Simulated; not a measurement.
# Ca2Mo2O8, a composed functional: a self-consistent calculation at fixed positions

Program: an electronic-structure code (development build), plane waves with its own PAW datasets. The cell is strained, with displaced atoms. It was generated, and needn't be a real material.

## Input

Lengths are in Å, energies in eV and positions fractional. Keys for the starting density, mixing and convergence are left out.

```yaml
crystal:
  lattice:
    - [0.169168, 5.161574, 0.019136]
    - [5.39897, 0.169168, 0.06637]
    - [2.711465, 2.644438, -5.859434]
  atoms:
    - { symbol: Ca, position: [0.860131, 0.616346, 0.750936] }
    - { symbol: Ca, position: [0.141253, 0.392951, 0.22677] }
    - { symbol: Mo, position: [0.363252, 0.112145, 0.774561] }
    - { symbol: Mo, position: [0.622963, 0.861655, 0.255616] }
    - { symbol: O, position: [0.213696, 0.371612, 0.571648] }
    - { symbol: O, position: [0.841307, 0.23076, 0.077658] }
    - { symbol: O, position: [0.708993, 0.050918, 0.587171] }
    - { symbol: O, position: [0.539568, 0.731461, 0.08256] }
    - { symbol: O, position: [0.797448, 0.632074, 0.415071] }
    - { symbol: O, position: [0.143293, 0.7616, 0.931944] }
    - { symbol: O, position: [0.296385, 0.955572, 0.384998] }
    - { symbol: O, position: [0.440657, 0.26973, 0.946986] }
kpoints:
  mp_grid: { grid: [4, 4, 3], shift: [0.5, 0.5, 0.5] }
magnetization:
  spin_polarized: false
scf:
  occupations: { method: fermi_dirac }
  lower_state_search: "off"
hamiltonian:
  pseudopotentials: { kind: paw }
  xc: { exchange: r2scan, correlation: pbe }
basis:
  ecutwfc: 500
```

## Result

- Free energy: -18135.8274 eV per cell, -1511.3189 eV per atom (its zero depends on the PAW datasets)
- Energy extrapolated to zero smearing: -18135.8274 eV per cell
- Valence electrons: 96
- k-points at the start of the run: 24
- Spin: not polarised

Electrons near each atom are the smooth valence density's integral over a sphere (radii in Å: Ca 1.40, Mo 1.40, O 0.95). The spheres may overlap, only waves up to 11 Å⁻¹ are summed, and the values aren't ionic charges.

| Atom | Electrons |
|---|---|
| Ca 1 | 8.40 |
| Ca 2 | 8.52 |
| Mo 3 | 13.09 |
| Mo 4 | 13.90 |
| O 5 | 5.65 |
| O 6 | 5.64 |
| O 7 | 5.68 |
| O 8 | 5.77 |
| O 9 | 5.80 |
| O 10 | 5.68 |
| O 11 | 5.81 |
| O 12 | 5.71 |

Long-wave Fourier components of the smooth valence density, as its integral over the cell times exp(-iG·r), in electrons:

| h k l | d, Å | Re | Im |
|---|---|---|---|
| 0 0 1 | 5.901 | 4.02 | -2.57 |
| 0 1 0 | 4.948 | 5.95 | 1.39 |
| 0 1 1 | 4.858 | 8.39 | -1.06 |
| 1 0 0 | 4.734 | -8.77 | -1.01 |
| 1 0 1 | 4.713 | 3.63 | -1.24 |
| 1 1 1 | 3.850 | 0.06 | 0.14 |
| 1 -1 0 | 3.611 | -2.82 | -0.02 |
| 1 1 0 | 3.257 | -29.4 | -0.76 |
| 0 1 -1 | 3.215 | -9.81 | -1.90 |
| 1 1 2 | 3.192 | 28.5 | 2.48 |
| 0 1 2 | 3.141 | -11.8 | 0.26 |
| 1 0 -1 | 3.136 | -8.93 | -3.93 |
| 1 0 2 | 3.118 | 10.3 | -1.62 |
| 1 -1 1 | 3.097 | 21.4 | -1.24 |

This state isn't known to be the ground state.
